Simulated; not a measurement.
# Se10La4, a composed functional: a self-consistent calculation at fixed positions

Program: an electronic-structure code (development build), plane waves with its own PAW datasets. The cell is a known structure type with other elements put in, at an estimated volume, with no exact symmetry. It was generated, and needn't be a real material.

## Input

Lengths are in Å, energies in eV and positions fractional. Keys for the starting density, mixing and convergence are left out.

```yaml
crystal:
  lattice:
    - [7.6769641, 0.11041154, 0.13803087]
    - [0.05945229, 4.16422549, -0.0787506]
    - [-0.12991932, -0.25393207, 13.075623]
  atoms:
    - { symbol: Se, position: [0.350797, 0.243631, 0.883369] }
    - { symbol: Se, position: [0.655021, 0.754961, 0.116264] }
    - { symbol: Se, position: [0.853469, 0.247009, 0.929701] }
    - { symbol: Se, position: [0.147899, 0.748597, 0.073521] }
    - { symbol: La, position: [0.920494, 0.24684, 0.158877] }
    - { symbol: La, position: [0.080868, 0.762893, 0.838724] }
    - { symbol: La, position: [0.430916, 0.231022, 0.662285] }
    - { symbol: La, position: [0.575989, 0.75229, 0.336156] }
    - { symbol: Se, position: [0.323147, 0.250414, 0.268153] }
    - { symbol: Se, position: [0.679572, 0.752548, 0.734219] }
    - { symbol: Se, position: [0.045902, 0.247834, 0.673419] }
    - { symbol: Se, position: [0.966102, 0.755324, 0.325859] }
    - { symbol: Se, position: [0.682947, 0.26306, 0.483765] }
    - { symbol: Se, position: [0.322959, 0.754706, 0.504483] }
kpoints:
  mp_grid: { grid: [3, 4, 2], shift: [0.5, 0.5, 0.5] }
magnetization:
  spin_polarized: false
scf:
  occupations: { method: fermi_dirac }
  lower_state_search: "off"
hamiltonian:
  pseudopotentials: { kind: paw }
  xc:
    exchange: { pbe: { weight: 1.0, kappa: 0.776, mu: 0.1584 } }
    correlation: lyp
basis:
  ecutwfc: 420
```

## Result

- Free energy: -79105.5192 eV per cell, -5650.3942 eV per atom (its zero depends on the PAW datasets)
- Energy extrapolated to zero smearing: -79105.2254 eV per cell
- Valence electrons: 204
- k-points at the start of the run: 12
- Spin: not polarised

Electrons near each atom are the smooth valence density's integral over a sphere (radii in Å: Se 1.40, La 1.40). The spheres may overlap, only waves up to 11 Å⁻¹ are summed, and the values aren't ionic charges.

| Atom | Electrons |
|---|---|
| Se 1 | 14.92 |
| Se 2 | 14.94 |
| Se 3 | 14.88 |
| Se 4 | 14.87 |
| La 5 | 8.26 |
| La 6 | 8.24 |
| La 7 | 8.24 |
| La 8 | 8.26 |
| Se 9 | 14.81 |
| Se 10 | 14.83 |
| Se 11 | 14.91 |
| Se 12 | 14.87 |
| Se 13 | 14.88 |
| Se 14 | 14.88 |

Long-wave Fourier components of the smooth valence density, as its integral over the cell times exp(-iG·r), in electrons:

| h k l | d, Å | Re | Im |
|---|---|---|---|
| 0 0 1 | 13.069 | 2.82 | -1.38 |
| 1 0 0 | 7.676 | 3.56 | -0.21 |
| 1 0 1 | 6.644 | 21.1 | 0.57 |
| 1 0 -1 | 6.593 | 18.8 | 0.79 |
| 0 0 2 | 6.534 | -10.2 | 1.94 |
| 1 0 2 | 4.997 | -3.87 | -0.72 |
| 1 0 -2 | 4.954 | -8.35 | 2.05 |
| 0 0 3 | 4.356 | -1.09 | -3.22 |
| 0 1 0 | 4.161 | 2.64 | 0.06 |
| 0 1 -1 | 4.010 | -23.0 | -1.22 |
| 0 1 1 | 3.921 | 24.9 | 1.17 |
| 2 0 0 | 3.838 | -11.5 | -0.80 |
| 1 0 3 | 3.803 | 45.4 | 0.21 |
| 1 0 -3 | 3.774 | -0.24 | -0.82 |

This state isn't known to be the ground state.
